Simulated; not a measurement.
# O2Tm2Cl2, PBE with spin-orbit coupling: a self-consistent calculation at fixed positions

Program: an electronic-structure code (development build), plane waves with its own PAW datasets. The cell is a known structure type with other elements put in, at an estimated volume. It was generated, and needn't be a real material.

## Input

Lengths are in Å, energies in eV and positions fractional. Keys for the starting density, mixing and convergence are left out.

```yaml
crystal:
  lattice:
    - [3.779678, 0.0, 0.0]
    - [0.0, 3.779678, 0.0]
    - [0.0, 0.0, 8.577284]
  atoms:
    - { symbol: O, position: [0.0, 0.0, 0.0] }
    - { symbol: O, position: [0.5, 0.5, 0.0] }
    - { symbol: Tm, position: [0.0, 0.5, 0.1311], spin: 2, spin_axis: [0.90176, -0.40663, 0.14655] }
    - { symbol: Tm, position: [0.5, 0.0, 0.8689], spin: 2, spin_axis: [0.90176, -0.40663, 0.14655] }
    - { symbol: Cl, position: [0.0, 0.5, 0.6699] }
    - { symbol: Cl, position: [0.5, 0.0, 0.3301] }
kpoints:
  mp_grid: { grid: [5, 5, 2], shift: [0.0, 0.0, 0.0] }
magnetization:
  noncollinear: true
  spin_orbit: true
scf:
  occupations: { method: fermi_dirac }
hamiltonian:
  pseudopotentials: { kind: paw_fr }
  xc: pbe
basis:
  ecutwfc: 420
```

## Result

- Free energy: -29158.7263 eV per cell, -4859.7877 eV per atom (its zero depends on the PAW datasets)
- Energy extrapolated to zero smearing: -29158.5630 eV per cell
- Valence electrons: 72
- k-points at the start of the run: 26
- Spin: spinor wavefunctions
- Total spin moment of the cell: about (2.1, -0.1, 2.4) μB

Electrons near each atom are the smooth valence density's integral over a sphere (radii in Å: O 0.95, Tm 1.40, Cl 1.28). The spheres may overlap, only waves up to 11 Å⁻¹ are summed, and the values aren't ionic charges. The spin moments are the program's own, under a smooth weight round each atom that overlaps its neighbours', so an atom can show some of a neighbour's spin and they needn't add up to the total.

| Atom | Electrons | Spin moment (x, y, z), μB |
|---|---|---|
| O 1 | 5.78 | 0.09, -0.01, 0.11 |
| O 2 | 5.78 | 0.09, -0.01, 0.11 |
| Tm 3 | 20.87 | 0.95, -0.05, 1.07 |
| Tm 4 | 20.87 | 0.95, -0.05, 1.07 |
| Cl 5 | 6.17 | 0.01, 0.00, 0.02 |
| Cl 6 | 6.17 | 0.01, 0.00, 0.02 |

Long-wave Fourier components of the smooth valence density, as its integral over the cell times exp(-iG·r), in electrons:

| h k l | d, Å | Re | Im |
|---|---|---|---|
| 0 0 1 | 8.577 | 34.7 | 0.00 |
| 0 0 2 | 4.289 | 2.60 | 0.00 |
| 0 1 1 | 3.459 | 0.00 | 17.2 |
| 0 1 -1 | 3.459 | 0.00 | -17.2 |
| 1 0 1 | 3.459 | 0.00 | -17.2 |
| 1 0 -1 | 3.459 | 0.00 | 17.2 |
| 0 0 3 | 2.859 | -8.60 | 0.00 |
| 0 1 2 | 2.836 | 0.00 | 35.6 |
| 0 1 -2 | 2.836 | 0.00 | -35.6 |
| 1 0 2 | 2.836 | 0.00 | -35.6 |
| 1 0 -2 | 2.836 | 0.00 | 35.6 |
| 1 1 0 | 2.673 | -26.5 | 0.00 |
| 1 -1 0 | 2.673 | -26.5 | 0.00 |
| 1 1 1 | 2.552 | -8.61 | 0.00 |

This state isn't known to be the ground state. An open f shell has many self-consistent states, and a run often ends in a higher one.
